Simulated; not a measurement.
# Cl2, PBE: a self-consistent calculation at fixed positions

Program: an electronic-structure code (development build), plane waves with its own PAW datasets. The system is an isolated atom, molecule or cluster in a periodic box.

## Input

Lengths are in Å, energies in eV and positions fractional. Keys for the starting density, mixing and convergence are left out.

```yaml
crystal:
  lattice:
    - [8.956329, 0.0, 0.0]
    - [0.0, 9.009254, 0.0]
    - [0.0, 0.0, 7.768718]
  atoms:
    - { symbol: Cl, position: [0.604615, 0.461909, 0.765237] }
    - { symbol: Cl, position: [0.572935, 0.187149, 0.822455] }
kpoints:
  mp_grid: { grid: [1, 1, 1], shift: [0.0, 0.0, 0.0] }
magnetization:
  spin_polarized: false
scf:
  occupations: { method: fermi_dirac }
  lower_state_search: "off"
hamiltonian:
  pseudopotentials: { kind: paw }
  xc: pbe
basis:
  ecutwfc: 420
```

## Result

- Free energy: -2157.6686 eV per cell, -1078.8343 eV per atom (its zero depends on the PAW datasets)
- Energy extrapolated to zero smearing: -2157.6454 eV per cell
- Valence electrons: 14
- k-points at the start of the run: 1
- Spin: not polarised

Electrons near each atom are the smooth valence density's integral over a sphere (radii in Å: Cl 1.28). The spheres may overlap, only waves up to 11 Å⁻¹ are summed, and the values aren't ionic charges.

| Atom | Electrons |
|---|---|
| Cl 1 | 5.86 |
| Cl 2 | 5.86 |

Long-wave Fourier components of the smooth valence density, as its integral over the cell times exp(-iG·r), in electrons:

| h k l | d, Å | Re | Im |
|---|---|---|---|
| 0 1 0 | 9.009 | -3.83 | -7.57 |
| 1 0 0 | 8.956 | -10.8 | 6.75 |
| 0 0 1 | 7.769 | 3.33 | 11.8 |
| 1 1 0 | 6.352 | 5.87 | 3.56 |
| 1 -1 0 | 6.352 | -0.77 | -8.57 |
| 0 1 1 | 5.883 | 6.59 | -6.06 |
| 0 1 -1 | 5.883 | -5.80 | 1.13 |
| 1 0 1 | 5.869 | -8.42 | -7.65 |
| 1 0 -1 | 5.869 | 3.06 | 10.6 |
| 1 1 1 | 4.917 | -2.00 | 7.27 |
| 1 1 -1 | 4.917 | 3.29 | -3.07 |
| 1 -1 1 | 4.917 | 5.87 | -2.24 |
| 1 -1 -1 | 4.917 | -8.66 | -1.63 |
| 0 2 0 | 4.505 | 0.92 | -1.24 |

This state isn't known to be the ground state.
